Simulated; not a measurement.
# F4V2, a composed functional: a self-consistent calculation at fixed positions

Program: an electronic-structure code (development build), plane waves with its own PAW datasets. The cell is strained, with displaced atoms. It was generated, and needn't be a real material.

## Input

Lengths are in Å, energies in eV and positions fractional. Keys for the starting density, mixing and convergence are left out.

```yaml
crystal:
  lattice:
    - [4.912693, -0.000343, 6.7e-05]
    - [-0.000343, 4.913268, -3.9e-05]
    - [4.5e-05, -2.6e-05, 3.309307]
  atoms:
    - { symbol: F, position: [0.377879, 0.25007, 0.019223] }
    - { symbol: F, position: [0.245676, 0.794914, 0.505197] }
    - { symbol: F, position: [0.682552, 0.675204, 0.045039] }
    - { symbol: F, position: [0.823025, 0.185184, 0.516668] }
    - { symbol: V, position: [0.008062, 0.001281, 0.929732], spin: 2.0 }
    - { symbol: V, position: [0.541533, 0.477289, 0.585125], spin: -2.0 }
kpoints:
  mp_grid: { grid: [4, 4, 5], shift: [0, 0, 0] }
magnetization:
  spin_polarized: true
scf:
  occupations: { method: fermi_dirac }
hamiltonian:
  pseudopotentials: { kind: paw }
  xc:
    exchange: pbe
    correlation: pbe
    exx: { coeff: 0.226, omega: 0.302 }
basis:
  ecutwfc: 420
```

## Result

- Free energy: -9060.8628 eV per cell, -1510.1438 eV per atom (its zero depends on the PAW datasets)
- Energy extrapolated to zero smearing: -9060.8628 eV per cell
- Valence electrons: 54
- k-points at the start of the run: 42
- Spin: collinear
- Total spin moment of the cell: about 0.0 μB

Electrons near each atom are the smooth valence density's integral over a sphere (radii in Å: F 0.96, V 1.40). The spheres may overlap, only waves up to 11 Å⁻¹ are summed, and the values aren't ionic charges. The spin moments are the program's own, from other spheres that don't overlap.

| Atom | Electrons | Spin moment, μB |
|---|---|---|
| F 1 | 6.77 | -0.01 |
| F 2 | 6.75 | 0.00 |
| F 3 | 6.79 | -0.02 |
| F 4 | 6.83 | 0.02 |
| V 5 | 12.06 | 2.09 |
| V 6 | 12.37 | -2.13 |

Long-wave Fourier components of the smooth valence density, as its integral over the cell times exp(-iG·r), in electrons:

| h k l | d, Å | Re | Im |
|---|---|---|---|
| 0 1 0 | 4.913 | 1.50 | -1.99 |
| 1 0 0 | 4.913 | -4.01 | 2.88 |
| 1 -1 0 | 3.474 | 18.0 | -5.82 |
| 1 1 0 | 3.474 | 21.9 | -3.76 |
| 0 0 1 | 3.309 | 0.11 | 6.85 |
| 0 1 -1 | 2.745 | 6.37 | -0.37 |
| 0 1 1 | 2.745 | 9.64 | 0.25 |
| 1 0 1 | 2.745 | 5.06 | 0.21 |
| 1 0 -1 | 2.745 | 5.66 | -1.35 |
| 0 2 0 | 2.457 | -0.93 | -2.94 |
| 2 0 0 | 2.456 | 2.66 | 0.48 |
| 1 -1 1 | 2.396 | 17.0 | 0.51 |
| 1 -1 -1 | 2.396 | 15.5 | -7.80 |
| 1 1 1 | 2.396 | -15.1 | 10.2 |

This state isn't known to be the ground state.
